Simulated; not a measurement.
# Sr2RhBi4, PBE with spin-orbit coupling: a self-consistent calculation at fixed positions

Program: an electronic-structure code (development build), plane waves with its own PAW datasets. The cell is a known structure type with other elements put in, at an estimated volume. It was generated, and needn't be a real material.

## Input

Lengths are in Å, energies in eV and positions fractional. Keys for the starting density, mixing and convergence are left out.

```yaml
crystal:
  lattice:
    - [0.0, 4.7074667, 0.0]
    - [4.7074667, 0.0, 0.0]
    - [2.35373385, 2.35373385, -7.76663668]
  atoms:
    - { symbol: Sr, position: [0.356, 0.356, 0.288] }
    - { symbol: Sr, position: [0.644, 0.644, 0.712] }
    - { symbol: Rh, position: [0.0, 0.0, 0.0], spin: 1, spin_axis: [0.27855, 0.27855, -0.91914] }
    - { symbol: Bi, position: [0.5, 0.0, 0.0] }
    - { symbol: Bi, position: [0.0, 0.5, 0.0] }
    - { symbol: Bi, position: [0.157, 0.157, 0.686] }
    - { symbol: Bi, position: [0.843, 0.843, 0.314] }
kpoints:
  mp_grid: { grid: [4, 4, 3], shift: [0.5, 0.5, 0.5] }
magnetization:
  noncollinear: true
  spin_orbit: true
scf:
  occupations: { method: fermi_dirac, width: 0.0188 }
hamiltonian:
  pseudopotentials: { kind: paw_fr }
  xc: pbe
basis:
  ecutwfc: 420
```

## Result

- Free energy: -63244.2527 eV per cell, -9034.8932 eV per atom (its zero depends on the PAW datasets)
- Energy extrapolated to zero smearing: -63244.2471 eV per cell
- Valence electrons: 97
- k-points at the start of the run: 16
- Spin: spinor wavefunctions
- Total spin moment of the cell: about (0.0, 0.0, -0.1) μB

Electrons near each atom are the smooth valence density's integral over a sphere (radii in Å: Sr 1.40, Rh 1.40, Bi 1.40). The spheres may overlap, only waves up to 11 Å⁻¹ are summed, and the values aren't ionic charges. The spin moments are the program's own, under a smooth weight round each atom that overlaps its neighbours', so an atom can show some of a neighbour's spin and they needn't add up to the total.

| Atom | Electrons | Spin moment (x, y, z), μB |
|---|---|---|
| Sr 1 | 8.18 | 0.00, 0.00, 0.00 |
| Sr 2 | 8.18 | 0.00, 0.00, 0.00 |
| Rh 3 | 17.62 | 0.00, 0.00, -0.01 |
| Bi 4 | 13.42 | 0.00, 0.00, -0.01 |
| Bi 5 | 13.42 | 0.00, 0.00, -0.01 |
| Bi 6 | 13.18 | 0.00, 0.00, 0.00 |
| Bi 7 | 13.18 | 0.00, 0.00, 0.00 |

Long-wave Fourier components of the smooth valence density, as its integral over the cell times exp(-iG·r), in electrons:

| h k l | d, Å | Re | Im |
|---|---|---|---|
| 0 0 1 | 7.767 | 28.0 | 0.00 |
| 0 1 1 | 4.505 | 17.6 | 0.00 |
| 1 0 1 | 4.505 | 17.6 | 0.00 |
| 0 1 0 | 4.505 | 17.6 | 0.00 |
| 1 0 0 | 4.505 | 17.6 | 0.00 |
| 0 0 2 | 3.883 | 8.28 | 0.00 |
| 0 1 2 | 3.483 | 3.78 | 0.00 |
| 1 0 2 | 3.483 | 3.78 | 0.00 |
| 0 1 -1 | 3.483 | 3.78 | 0.00 |
| 1 0 -1 | 3.483 | 3.78 | 0.00 |
| 1 -1 0 | 3.329 | 22.0 | 0.00 |
| 1 1 1 | 3.329 | 22.0 | 0.00 |
| 1 1 2 | 3.059 | -13.7 | 0.00 |
| 1 -1 1 | 3.059 | -13.7 | 0.00 |

This state isn't known to be the ground state.
